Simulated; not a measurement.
# HMn2, PBE with spin-orbit coupling: a self-consistent calculation at fixed positions

Program: an electronic-structure code (development build), plane waves with its own PAW datasets. The cell is a known structure type with other elements put in, at an estimated volume. It was generated, and needn't be a real material.

## Input

Lengths are in Å, energies in eV and positions fractional. Keys for the starting density, mixing and convergence are left out.

```yaml
crystal:
  lattice:
    - [0.0, 2.70034, 2.70034]
    - [2.70034, 0.0, 2.70034]
    - [2.70034, 2.70034, 0.0]
  atoms:
    - { symbol: H, position: [0.0, 0.0, 0.0] }
    - { symbol: Mn, position: [0.25, 0.25, 0.25], spin: 2.7, spin_axis: [-0.72611, -0.55917, 0.40012] }
    - { symbol: Mn, position: [0.75, 0.75, 0.75], spin: 2.7, spin_axis: [0.27351, -0.14174, -0.95137] }
kpoints:
  mp_grid: { grid: [6, 6, 6], shift: [0.0, 0.0, 0.0] }
magnetization:
  noncollinear: true
  spin_orbit: true
scf:
  occupations: { method: gaussian, width: 0.0578 }
hamiltonian:
  pseudopotentials: { kind: paw_fr }
  xc: pbe
basis:
  ecutwfc: 420
```

## Result

The moments were held by a constraint that the input above leaves out: spin_locking {"lock_directions": true}.

- Free energy: -7811.5502 eV per cell, -2603.8501 eV per atom (its zero depends on the PAW datasets)
- Energy extrapolated to zero smearing: -7811.5468 eV per cell
- Valence electrons: 31
- k-points at the start of the run: 216
- Spin: spinor wavefunctions
- Total spin moment of the cell: about (-1.6, -2.5, -1.9) μB

Electrons near each atom are the smooth valence density's integral over a sphere (radii in Å: H 0.66, Mn 1.40). The spheres may overlap, only waves up to 11 Å⁻¹ are summed, and the values aren't ionic charges. The spin moments are the program's own, under a smooth weight round each atom that overlaps its neighbours', so an atom can show some of a neighbour's spin and they needn't add up to the total.

| Atom | Electrons | Spin moment (x, y, z), μB |
|---|---|---|
| H 1 | 0.54 | -0.05, -0.08, -0.06 |
| Mn 2 | 14.13 | -2.38, -1.84, 1.29 |
| Mn 3 | 14.13 | 0.88, -0.48, -3.11 |

Long-wave Fourier components of the smooth valence density, as its integral over the cell times exp(-iG·r), in electrons:

| h k l | d, Å | Re | Im |
|---|---|---|---|
| 0 0 1 | 3.118 | 0.60 | 0.00 |
| 0 1 0 | 3.118 | 0.61 | 0.00 |
| 1 0 0 | 3.118 | 0.60 | 0.00 |
| 1 1 1 | 3.118 | 0.61 | 0.00 |
| 0 1 1 | 2.700 | -18.7 | 0.00 |
| 1 0 1 | 2.700 | -18.7 | 0.00 |
| 1 1 0 | 2.700 | -18.7 | 0.00 |
| 0 1 -1 | 1.909 | 14.7 | 0.00 |
| 1 0 -1 | 1.909 | 14.7 | 0.00 |
| 1 1 2 | 1.909 | 14.7 | 0.00 |
| 1 2 1 | 1.909 | 14.7 | 0.00 |
| 1 -1 0 | 1.909 | 14.7 | 0.00 |
| 2 1 1 | 1.909 | 14.7 | 0.00 |
| 0 1 2 | 1.628 | 0.23 | 0.00 |
